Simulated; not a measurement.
# Co2O6BaPr, PBE: a self-consistent calculation at fixed positions

Program: an electronic-structure code (development build), plane waves with its own PAW datasets. The cell is strained, with displaced atoms. It was generated, and needn't be a real material.

## Input

Lengths are in Å, energies in eV and positions fractional. Keys for the starting density, mixing and convergence are left out.

```yaml
crystal:
  lattice:
    - [3.812377, -0.024134, -0.031861]
    - [-0.024134, 4.035286, -0.023286]
    - [-0.062216, -0.04547, 7.737673]
  symmetry: { detect: false, time_reversal: true }
  atoms:
    - { symbol: Co, position: [0.528379, 0.502947, 0.260423], spin: 3.0 }
    - { symbol: Co, position: [0.501802, 0.461595, 0.762245], spin: 3.0 }
    - { symbol: O, position: [0.430199, 0.999392, 0.223343] }
    - { symbol: O, position: [0.036606, 0.493721, 0.239068] }
    - { symbol: O, position: [0.46308, 0.988841, 0.778286] }
    - { symbol: O, position: [0.02394, 0.561436, 0.784355] }
    - { symbol: Ba, position: [0.960715, 0.979184, 0.984534] }
    - { symbol: Pr, position: [0.000277, 0.031073, 0.486618], spin: 2.0 }
    - { symbol: O, position: [0.469682, 0.54551, 0.008244] }
    - { symbol: O, position: [0.565459, 0.503112, 0.50685] }
kpoints:
  mp_grid: { grid: [5, 5, 3], shift: [0.0, 0.5, 0.0] }
magnetization:
  spin_polarized: true
  magnetic_field: 2.6
scf:
  occupations: { method: gaussian, width: 0.1521 }
  lower_state_search: standard
hamiltonian:
  pseudopotentials: { kind: paw }
  xc: pbe
basis:
  ecutwfc: 420
```

## Result

- Free energy: -26541.7724 eV per cell, -2654.1772 eV per atom (its zero depends on the PAW datasets)
- Energy extrapolated to zero smearing: -26541.7014 eV per cell
- Valence electrons: 93
- k-points at the start of the run: 38
- Spin: collinear
- Total spin moment of the cell: about 1.6 μB

Electrons near each atom are the smooth valence density's integral over a sphere (radii in Å: Co 1.39, O 0.95, Ba 1.40, Pr 1.40). The spheres may overlap, only waves up to 11 Å⁻¹ are summed, and the values aren't ionic charges. The spin moments are the program's own, from other spheres that don't overlap.

| Atom | Electrons | Spin moment, μB |
|---|---|---|
| Co 1 | 17.37 | 1.34 |
| Co 2 | 17.31 | 1.38 |
| O 3 | 5.58 | 0.05 |
| O 4 | 5.62 | 0.15 |
| O 5 | 5.63 | 0.12 |
| O 6 | 5.65 | 0.11 |
| Ba 7 | 7.64 | 0.02 |
| Pr 8 | 10.26 | -1.96 |
| O 9 | 5.60 | 0.16 |
| O 10 | 5.64 | 0.07 |

Long-wave Fourier components of the smooth valence density, as its integral over the cell times exp(-iG·r), in electrons:

| h k l | d, Å | Re | Im |
|---|---|---|---|
| 0 0 1 | 7.737 | 1.13 | -0.33 |
| 0 1 0 | 4.035 | -24.3 | -0.27 |
| 0 0 2 | 3.868 | -24.0 | 6.75 |
| 1 0 0 | 3.812 | -24.1 | -0.30 |
| 0 1 -1 | 3.595 | -2.68 | 2.69 |
| 0 1 1 | 3.560 | -0.64 | 4.10 |
| 1 0 -1 | 3.442 | -3.65 | -2.03 |
| 1 0 1 | 3.397 | -2.36 | -3.28 |
| 0 1 -2 | 2.809 | 22.8 | 3.87 |
| 1 -1 0 | 2.788 | 22.7 | -5.65 |
| 0 1 2 | 2.776 | 22.3 | -0.43 |
| 1 1 0 | 2.754 | 23.2 | -1.80 |
| 1 0 -2 | 2.738 | 23.0 | 3.70 |
| 1 0 2 | 2.693 | 21.7 | 3.15 |

This state isn't known to be the ground state. An open f shell has many self-consistent states, and a run often ends in a higher one.
